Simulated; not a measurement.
# Cl8Tl2PbHg2, a composed functional: a self-consistent calculation at fixed positions

Program: an electronic-structure code (development build), plane waves with its own PAW datasets. The cell is a known structure type with other elements put in, at an estimated volume. It was generated, and needn't be a real material.

## Input

Lengths are in Å, energies in eV and positions fractional. Keys for the starting density, mixing and convergence are left out.

```yaml
crystal:
  lattice:
    - [5.729961, 3.394187, 0.0]
    - [5.729961, -3.394187, 0.0]
    - [3.255342, 0.0, -9.285402]
  atoms:
    - { symbol: Cl, position: [0.9177, 0.9177, 0.695] }
    - { symbol: Cl, position: [0.0823, 0.0823, 0.305] }
    - { symbol: Tl, position: [0.3982, 0.3982, 0.8356] }
    - { symbol: Tl, position: [0.6018, 0.6018, 0.1644] }
    - { symbol: Pb, position: [0.0, 0.0, 0.0] }
    - { symbol: Cl, position: [0.3494, 0.3494, 0.494] }
    - { symbol: Cl, position: [0.6506, 0.6506, 0.506] }
    - { symbol: Hg, position: [0.134, 0.134, 0.5993] }
    - { symbol: Hg, position: [0.866, 0.866, 0.4007] }
    - { symbol: Cl, position: [0.8965, 0.3759, 0.8711] }
    - { symbol: Cl, position: [0.6241, 0.1035, 0.1289] }
    - { symbol: Cl, position: [0.1035, 0.6241, 0.1289] }
    - { symbol: Cl, position: [0.3759, 0.8965, 0.8711] }
kpoints:
  mp_grid: { grid: [3, 3, 2], shift: [0.0, 0.0, 0.0] }
magnetization:
  spin_polarized: false
scf:
  occupations: { method: fermi_dirac }
  lower_state_search: "off"
hamiltonian:
  pseudopotentials: { kind: paw }
  xc: { exchange: rpw86, correlation: pbe }
basis:
  ecutwfc: 420
```

## Result

- Free energy: -71599.2802 eV per cell, -5507.6369 eV per atom (its zero depends on the PAW datasets)
- Energy extrapolated to zero smearing: -71599.2267 eV per cell
- Valence electrons: 136
- k-points at the start of the run: 8
- Spin: not polarised

Electrons near each atom are the smooth valence density's integral over a sphere (radii in Å: Cl 1.28, Tl 1.40, Pb 1.40, Hg 1.40). The spheres may overlap, only waves up to 11 Å⁻¹ are summed, and the values aren't ionic charges.

| Atom | Electrons |
|---|---|
| Cl 1 | 6.20 |
| Cl 2 | 6.20 |
| Tl 3 | 11.08 |
| Tl 4 | 11.08 |
| Pb 5 | 12.46 |
| Cl 6 | 6.20 |
| Cl 7 | 6.20 |
| Hg 8 | 18.54 |
| Hg 9 | 18.54 |
| Cl 10 | 6.33 |
| Cl 11 | 6.33 |
| Cl 12 | 6.33 |
| Cl 13 | 6.33 |

Long-wave Fourier components of the smooth valence density, as its integral over the cell times exp(-iG·r), in electrons:

| h k l | d, Å | Re | Im |
|---|---|---|---|
| 0 0 1 | 9.285 | -4.94 | 0.00 |
| 1 0 0 | 5.750 | 21.6 | 0.00 |
| 0 1 0 | 5.750 | 21.6 | 0.00 |
| 1 1 1 | 5.537 | 27.2 | 0.00 |
| 1 1 0 | 5.407 | 12.1 | 0.00 |
| 1 0 1 | 5.325 | 8.66 | 0.00 |
| 0 1 1 | 5.325 | 8.66 | 0.00 |
| 0 0 2 | 4.643 | 12.7 | 0.00 |
| 0 1 -1 | 4.544 | -30.3 | 0.00 |
| 1 0 -1 | 4.544 | -30.3 | 0.00 |
| 1 1 2 | 4.294 | -20.4 | 0.00 |
| 1 1 -1 | 4.118 | 5.00 | 0.00 |
| 0 1 2 | 3.970 | 3.05 | 0.00 |
| 1 0 2 | 3.970 | 3.05 | 0.00 |

This state isn't known to be the ground state.
